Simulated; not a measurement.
# Y2Ge2K2S8, r2SCAN: a self-consistent calculation at fixed positions

Program: an electronic-structure code (development build), plane waves with its own PAW datasets. The cell is strained, with displaced atoms. It was generated, and needn't be a real material.

## Input

Lengths are in Å, energies in eV and positions fractional. Keys for the starting density, mixing and convergence are left out.

```yaml
crystal:
  lattice:
    - [6.357903, 0.157898, 0.055569]
    - [0.16313, 6.635539, 0.062323]
    - [-2.571353, 0.011217, 8.31875]
  atoms:
    - { symbol: "Y", position: [0.229878, 0.467421, 0.551336] }
    - { symbol: "Y", position: [0.77854, 0.983938, 0.450259] }
    - { symbol: Ge, position: [0.784646, 0.521617, 0.681372] }
    - { symbol: Ge, position: [0.213297, 0.014991, 0.326123] }
    - { symbol: K, position: [0.276467, 0.504761, 0.069947] }
    - { symbol: K, position: [0.730307, 0.002093, 0.927598] }
    - { symbol: S, position: [0.5876, 0.516117, 0.844145] }
    - { symbol: S, position: [0.414027, 0.027667, 0.1495] }
    - { symbol: S, position: [0.033792, 0.759396, 0.715521] }
    - { symbol: S, position: [0.978893, 0.25624, 0.279895] }
    - { symbol: S, position: [0.998998, 0.235954, 0.708323] }
    - { symbol: S, position: [0.017856, 0.741599, 0.298462] }
    - { symbol: S, position: [0.557508, 0.581354, 0.42348] }
    - { symbol: S, position: [0.435352, 0.067061, 0.574319] }
kpoints:
  mp_grid: { grid: [3, 3, 2], shift: [0.5, 0.5, 0.5] }
magnetization:
  spin_polarized: false
scf:
  occupations: { method: fermi_dirac, width: 0.0343 }
  lower_state_search: "off"
hamiltonian:
  pseudopotentials: { kind: paw }
  xc: r2scan
basis:
  ecutwfc: 500
```

## Result

- Free energy: -26676.7597 eV per cell, -1905.4828 eV per atom (its zero depends on the PAW datasets)
- Energy extrapolated to zero smearing: -26676.7597 eV per cell
- Valence electrons: 116
- k-points at the start of the run: 9
- Spin: not polarised

Electrons near each atom are the smooth valence density's integral over a sphere (radii in Å: Y 1.40, Ge 1.40, K 1.40, S 1.32). The spheres may overlap, only waves up to 11 Å⁻¹ are summed, and the values aren't ionic charges.

| Atom | Electrons |
|---|---|
| Y 1 | 8.73 |
| Y 2 | 8.73 |
| Ge 3 | 13.38 |
| Ge 4 | 13.52 |
| K 5 | 7.82 |
| K 6 | 7.81 |
| S 7 | 5.41 |
| S 8 | 5.32 |
| S 9 | 5.41 |
| S 10 | 5.52 |
| S 11 | 5.41 |
| S 12 | 5.44 |
| S 13 | 5.36 |
| S 14 | 5.43 |

Long-wave Fourier components of the smooth valence density, as the integral over the cell of the density times exp(-iG·r), in electrons:

| h k l | d, Å | Re | Im |
|---|---|---|---|
| 0 0 1 | 8.340 | -23.8 | 0.55 |
| 0 1 0 | 6.629 | 0.66 | -0.23 |
| 1 0 0 | 6.084 | 7.86 | -1.08 |
| 1 0 -1 | 5.767 | 15.8 | 0.94 |
| 0 1 1 | 5.235 | -1.70 | -23.1 |
| 0 1 -1 | 5.144 | 0.10 | 22.7 |
| 1 1 0 | 4.604 | -3.65 | -2.03 |
| 1 1 -1 | 4.434 | 4.55 | 11.0 |
| 1 -1 0 | 4.370 | 5.49 | -1.82 |
| 1 0 1 | 4.356 | -29.3 | 0.76 |
| 1 -1 -1 | 4.273 | -5.69 | 9.34 |
| 0 0 2 | 4.170 | -6.58 | 0.65 |
| 1 0 -2 | 4.020 | -10.7 | -1.37 |
| 1 1 1 | 3.721 | 2.33 | 4.77 |

This state isn't known to be the ground state.
